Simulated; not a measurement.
# AmP, PBE with spin-orbit coupling: a self-consistent calculation at fixed positions

Program: an electronic-structure code (development build), plane waves with its own PAW datasets. The cell matches entry 1008974 of the Crystallography Open Database, at 1.026 times its volume per atom.

## Input

Lengths are in Å, energies in eV and positions fractional. Keys for the starting density, mixing and convergence are left out.

```yaml
crystal:
  lattice:
    - [0.0, 2.880553, 2.880553]
    - [2.880553, 0.0, 2.880553]
    - [2.880553, 2.880553, 0.0]
  atoms:
    - { symbol: Am, position: [0.0, 0.0, 0.0] }
    - { symbol: P, position: [0.5, 0.5, 0.5] }
kpoints:
  mp_grid: { grid: [5, 5, 5], shift: [0.0, 0.0, 0.0] }
magnetization:
  noncollinear: true
  spin_orbit: true
scf:
  occupations: { method: fermi_dirac }
hamiltonian:
  pseudopotentials: { kind: paw_fr }
  xc: pbe
basis:
  ecutwfc: 420
```

## Result

- Free energy: -16476.6264 eV per cell, -8238.3132 eV per atom (its zero depends on the PAW datasets)
- Energy extrapolated to zero smearing: -16476.5929 eV per cell
- Valence electrons: 22
- k-points at the start of the run: 10
- Spin: spinor wavefunctions, with every site's spin moment under 0.01 μB

Electrons near each atom are the smooth valence density's integral over a sphere (radii in Å: Am 1.40, P 1.39). The spheres may overlap, only waves up to 11 Å⁻¹ are summed, and the values aren't ionic charges.

| Atom | Electrons |
|---|---|
| Am 1 | 14.23 |
| P 2 | 4.61 |

Long-wave Fourier components of the smooth valence density, as the integral over the cell of the density times exp(-iG·r), in electrons:

| h k l | d, Å | Re | Im |
|---|---|---|---|
| 0 0 1 | 3.326 | 7.25 | 0.00 |
| 0 1 0 | 3.326 | 7.25 | 0.00 |
| 1 0 0 | 3.326 | 7.25 | 0.00 |
| 1 1 1 | 3.326 | 7.25 | 0.00 |
| 0 1 1 | 2.881 | 9.75 | 0.00 |
| 1 0 1 | 2.881 | 9.75 | 0.00 |
| 1 1 0 | 2.881 | 9.75 | 0.00 |
| 1 2 1 | 2.037 | 5.10 | 0.00 |
| 2 1 1 | 2.037 | 5.10 | 0.00 |
| 0 1 -1 | 2.037 | 5.10 | 0.00 |
| 1 0 -1 | 2.037 | 5.10 | 0.00 |
| 1 1 2 | 2.037 | 5.10 | 0.00 |
| 1 -1 0 | 2.037 | 5.10 | 0.00 |
| 1 1 -1 | 1.737 | 3.38 | 0.00 |

A later search on this cell and these settings reached a state 797 meV per atom lower, so the state above isn't the ground state. An open f shell has many self-consistent states, and a run often ends in a higher one.
